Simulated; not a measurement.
# Al2ODyH2, PBE: a self-consistent calculation at fixed positions

Program: an electronic-structure code (development build), plane waves with its own PAW datasets. The cell is a stack of two films. It was generated, and needn't be a real material.

## Input

Lengths are in Å, energies in eV and positions fractional. Keys for the starting density, mixing and convergence are left out.

```yaml
crystal:
  lattice:
    - [4.060787, -0.021206, -0.072923]
    - [0.454775, -3.184793, -0.008011]
    - [-0.102849, 0.000253, 5.710935]
  atoms:
    - { symbol: Al, position: [0.890789, 0.41211, 0.36506] }
    - { symbol: Al, position: [0.276944, 0.698661, 0.20805] }
    - { symbol: O, position: [0.698715, 0.995806, 0.067308] }
    - { symbol: Dy, position: [0.33109, 0.014345, 0.615999] }
    - { symbol: H, position: [0.829008, 0.994894, 0.853789] }
    - { symbol: H, position: [0.329937, 0.50939, 0.845145] }
kpoints:
  mp_grid: { grid: [5, 6, 3], shift: [0.0, 0.5, 0.0] }
magnetization:
  spin_polarized: false
scf:
  occupations: { method: fermi_dirac }
  lower_state_search: "off"
hamiltonian:
  pseudopotentials: { kind: paw }
  xc: pbe
basis:
  ecutwfc: 420
```

## Result

- Free energy: -12272.9203 eV per cell, -2045.4867 eV per atom (its zero depends on the PAW datasets)
- Energy extrapolated to zero smearing: -12272.5922 eV per cell
- Valence electrons: 34
- k-points at the start of the run: 45
- Spin: not polarised

Electrons near each atom are the smooth valence density's integral over a sphere (radii in Å: Al 1.40, O 0.95, Dy 1.40, H 0.66). The spheres may overlap, only waves up to 11 Å⁻¹ are summed, and the values aren't ionic charges.

| Atom | Electrons |
|---|---|
| Al 1 | 2.47 |
| Al 2 | 2.33 |
| O 3 | 5.52 |
| Dy 4 | 18.24 |
| H 5 | 0.58 |
| H 6 | 0.69 |

Long-wave Fourier components of the smooth valence density, as its integral over the cell times exp(-iG·r), in electrons:

| h k l | d, Å | Re | Im |
|---|---|---|---|
| 0 0 1 | 5.708 | -7.67 | 7.33 |
| 1 0 0 | 4.015 | -8.21 | -8.89 |
| 1 0 -1 | 3.341 | -6.27 | 16.7 |
| 1 0 1 | 3.230 | 12.3 | 8.25 |
| 0 1 0 | 3.182 | 16.7 | -0.78 |
| 0 0 2 | 2.854 | 3.48 | -13.7 |
| 0 1 1 | 2.780 | -4.13 | 7.41 |
| 0 1 -1 | 2.779 | -5.85 | -5.23 |
| 1 1 0 | 2.693 | -7.21 | -4.93 |
| 1 1 -1 | 2.458 | -2.89 | 13.6 |
| 1 1 1 | 2.414 | 9.97 | 7.28 |
| 1 0 -2 | 2.366 | 4.84 | -4.40 |
| 1 -1 0 | 2.333 | -4.75 | -4.96 |
| 1 0 2 | 2.288 | -7.25 | 7.09 |

This state isn't known to be the ground state.
